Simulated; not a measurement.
# O4TbBi2Al, r2SCAN: a self-consistent calculation at fixed positions

Program: an electronic-structure code (development build), plane waves with its own PAW datasets. The cell is a known structure type with other elements put in, at an estimated volume. It was generated, and needn't be a real material.

## Input

Lengths are in Å, energies in eV and positions fractional. Keys for the starting density, mixing and convergence are left out.

```yaml
crystal:
  lattice:
    - [3.691964, 0.0, 0.0]
    - [0.0, 3.691964, 0.0]
    - [0.0, 0.0, 9.031321]
  atoms:
    - { symbol: O, position: [0.5, 0.0, 0.855] }
    - { symbol: O, position: [0.0, 0.5, 0.855] }
    - { symbol: O, position: [0.5, 0.0, 0.145] }
    - { symbol: O, position: [0.0, 0.5, 0.145] }
    - { symbol: Tb, position: [0.0, 0.0, 0.0] }
    - { symbol: Bi, position: [0.5, 0.5, 0.7403] }
    - { symbol: Bi, position: [0.5, 0.5, 0.2597] }
    - { symbol: Al, position: [0.0, 0.0, 0.5] }
kpoints:
  mp_grid: { grid: [5, 5, 2], shift: [0.0, 0.0, 0.0] }
magnetization:
  spin_polarized: false
scf:
  occupations: { method: methfessel_paxton, width: 0.0227 }
hamiltonian:
  pseudopotentials: { kind: paw }
  xc: r2scan
basis:
  ecutwfc: 500
```

## Result

- Free energy: -37588.6767 eV per cell, -4698.5846 eV per atom (its zero depends on the PAW datasets)
- Energy extrapolated to zero smearing: -37588.6766 eV per cell
- Valence electrons: 76
- k-points at the start of the run: 26 (the crystal's symmetry wasn't imposed)
- Spin: not polarised

Electrons near each atom are the smooth valence density's integral over a sphere (radii in Å: O 0.95, Tb 1.40, Bi 1.40, Al 1.40). The spheres may overlap, only waves up to 11 Å⁻¹ are summed, and the values aren't ionic charges.

| Atom | Electrons |
|---|---|
| O 1 | 5.86 |
| O 2 | 5.86 |
| O 3 | 5.86 |
| O 4 | 5.86 |
| Tb 5 | 17.18 |
| Bi 6 | 13.03 |
| Bi 7 | 13.03 |
| Al 8 | 1.74 |

Long-wave Fourier components of the smooth valence density, as its integral over the cell times exp(-iG·r), in electrons:

| h k l | d, Å | Re | Im |
|---|---|---|---|
| 0 0 1 | 9.031 | 27.8 | 0.00 |
| 0 0 2 | 4.516 | -10.6 | 0.00 |
| 0 1 0 | 3.692 | -4.56 | 0.00 |
| 1 0 0 | 3.692 | -4.55 | 0.00 |
| 0 1 1 | 3.417 | 13.3 | 0.00 |
| 0 1 -1 | 3.417 | 13.3 | 0.00 |
| 1 0 1 | 3.417 | 13.3 | 0.00 |
| 1 0 -1 | 3.417 | 13.3 | 0.00 |
| 0 0 3 | 3.010 | -2.43 | 0.00 |
| 0 1 2 | 2.858 | 26.4 | 0.00 |
| 0 1 -2 | 2.858 | 26.4 | 0.00 |
| 1 0 2 | 2.858 | 26.4 | 0.00 |
| 1 0 -2 | 2.858 | 26.4 | 0.00 |
| 1 1 0 | 2.611 | 7.37 | 0.00 |

This state isn't known to be the ground state.
